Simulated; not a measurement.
# BeK4As2, a composed functional: a self-consistent calculation at fixed positions

Program: an electronic-structure code (development build), plane waves with its own PAW datasets. The cell is strained, with displaced atoms. It was generated, and needn't be a real material.

## Input

Lengths are in Å, energies in eV and positions fractional. Keys for the starting density, mixing and convergence are left out.

```yaml
crystal:
  lattice:
    - [2.83116, 4.953156, 0.014652]
    - [-2.962356, 5.028902, 0.029676]
    - [0.020988, -3.288604, 8.594949]
  atoms:
    - { symbol: Be, position: [0.98927, 0.015148, 0.004323] }
    - { symbol: K, position: [0.382063, 0.385183, 0.125796] }
    - { symbol: K, position: [0.609962, 0.633632, 0.865539] }
    - { symbol: As, position: [0.084092, 0.093055, 0.247369] }
    - { symbol: As, position: [0.927899, 0.904454, 0.765471] }
    - { symbol: K, position: [0.205831, 0.208697, 0.621228] }
    - { symbol: K, position: [0.77672, 0.802021, 0.367226] }
kpoints:
  mp_grid: { grid: [4, 4, 2], shift: [0.5, 0.0, 0.5] }
magnetization:
  spin_polarized: false
scf:
  occupations: { method: methfessel_paxton, width: 0.1429 }
  lower_state_search: "off"
hamiltonian:
  pseudopotentials: { kind: paw }
  xc: { exchange: rpbe, correlation: lyp }
basis:
  ecutwfc: 420
```

## Result

- Free energy: -15994.2657 eV per cell, -2284.8951 eV per atom (its zero depends on the PAW datasets)
- Energy extrapolated to zero smearing: -15994.2657 eV per cell
- Valence electrons: 68
- k-points at the start of the run: 16
- Spin: not polarised

Electrons near each atom are the smooth valence density's integral over a sphere (radii in Å: Be 1.31, K 1.40, As 1.40). The spheres may overlap, only waves up to 11 Å⁻¹ are summed, and the values aren't ionic charges.

| Atom | Electrons |
|---|---|
| Be 1 | 2.06 |
| K 2 | 7.83 |
| K 3 | 7.83 |
| As 4 | 14.11 |
| As 5 | 14.11 |
| K 6 | 7.83 |
| K 7 | 7.83 |

Long-wave Fourier components of the smooth valence density, as its integral over the cell times exp(-iG·r), in electrons:

| h k l | d, Å | Re | Im |
|---|---|---|---|
| 0 0 1 | 8.609 | 3.15 | -0.23 |
| 0 1 0 | 4.981 | 17.2 | 0.48 |
| 1 1 -1 | 4.891 | 19.1 | 0.77 |
| 1 0 0 | 4.865 | 16.8 | -0.87 |
| 0 1 -1 | 4.703 | 5.06 | 1.47 |
| 1 1 0 | 4.668 | 2.42 | -0.67 |
| 1 0 -1 | 4.625 | 2.48 | -0.07 |
| 0 0 2 | 4.305 | -24.8 | 1.89 |
| 0 1 1 | 4.004 | -17.7 | 0.71 |
| 1 1 -2 | 3.931 | -13.7 | 0.35 |
| 1 0 1 | 3.930 | -14.6 | 0.76 |
| 1 1 1 | 3.605 | 1.76 | 1.89 |
| 0 1 -2 | 3.601 | 3.33 | -3.69 |
| 1 0 -2 | 3.575 | 1.69 | -1.15 |

This state isn't known to be the ground state.
